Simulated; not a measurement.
# YPd2Sn, PBE +U: a self-consistent calculation at fixed positions

Program: an electronic-structure code (development build), plane waves with its own PAW datasets. The cell matches entry 1523933 of the Crystallography Open Database, at 1.018 times its volume per atom.

## Input

Lengths are in Å, energies in eV and positions fractional. Keys for the starting density, mixing and convergence are left out.

```yaml
crystal:
  lattice:
    - [0.0, 3.380074, 3.380074]
    - [3.380074, 0.0, 3.380074]
    - [3.380074, 3.380074, 0.0]
  atoms:
    - { symbol: "Y", position: [0.5, 0.5, 0.5] }
    - { symbol: Pd, position: [0.25, 0.25, 0.25], spin: 1, spin_axis: [-0.28325, 0.76869, 0.57349] }
    - { symbol: Pd, position: [0.75, 0.75, 0.75], spin: 1, spin_axis: [-0.37955, 0.27898, 0.88211] }
    - { symbol: Sn, position: [0.0, 0.0, 0.0] }
kpoints:
  mp_grid: { grid: [5, 5, 5], shift: [0.0, 0.0, 0.0] }
magnetization:
  noncollinear: true
  spin_orbit: false
scf:
  occupations: { method: methfessel_paxton, width: 0.0133 }
hamiltonian:
  pseudopotentials: { kind: paw }
  xc: pbe
  hubbard:
    projectors: all-electron-ortho-atomic
    sites: [{ species: Pd, l: d, u_eff: 2.98 }]
basis:
  ecutwfc: 420
```

## Result

- Free energy: -23820.3858 eV per cell, -5955.0965 eV per atom (its zero depends on the PAW datasets)
- Energy extrapolated to zero smearing: -23820.3859 eV per cell
- Valence electrons: 61
- k-points at the start of the run: 125
- Spin: spinor wavefunctions
- Total spin moment of the cell: about (-0.1, 0.1, 0.2) μB

Electrons near each atom are the smooth valence density's integral over a sphere (radii in Å: Y 1.40, Pd 1.40, Sn 1.40). The spheres may overlap, only waves up to 11 Å⁻¹ are summed, and the values aren't ionic charges. The spin moments are the program's own, under a smooth weight round each atom that overlaps its neighbours', so an atom can show some of a neighbour's spin and they needn't add up to the total.

| Atom | Electrons | Spin moment (x, y, z), μB |
|---|---|---|
| Y 1 | 8.92 | -0.01, 0.02, 0.03 |
| Pd 2 | 17.39 | -0.01, 0.02, 0.03 |
| Pd 3 | 17.39 | -0.01, 0.02, 0.03 |
| Sn 4 | 12.29 | -0.01, 0.01, 0.02 |

Eigenvalues of the Hubbard occupation matrices (spin and orbital together):

- Pd 2 4d: 0.94 0.94 0.94 0.94 0.94 0.94 0.95 0.95 0.96 0.96
- Pd 3 4d: 0.94 0.94 0.94 0.94 0.94 0.94 0.95 0.95 0.96 0.96

Long-wave Fourier components of the smooth valence density, as its integral over the cell times exp(-iG·r), in electrons:

| h k l | d, Å | Re | Im |
|---|---|---|---|
| 0 1 0 | 3.903 | 3.12 | 0.00 |
| 1 0 0 | 3.903 | 3.12 | 0.00 |
| 0 0 1 | 3.903 | 3.12 | 0.00 |
| 1 1 1 | 3.903 | 3.12 | 0.00 |
| 1 1 0 | 3.380 | -10.7 | 0.00 |
| 0 1 1 | 3.380 | -10.7 | 0.00 |
| 1 0 1 | 3.380 | -10.7 | 0.00 |
| 1 -1 0 | 2.390 | 29.1 | 0.00 |
| 0 1 -1 | 2.390 | 29.1 | 0.00 |
| 1 0 -1 | 2.390 | 29.1 | 0.00 |
| 1 2 1 | 2.390 | 29.1 | 0.00 |
| 2 1 1 | 2.390 | 29.1 | 0.00 |
| 1 1 2 | 2.390 | 29.1 | 0.00 |
| 1 2 0 | 2.038 | 2.39 | 0.00 |

This state isn't known to be the ground state.
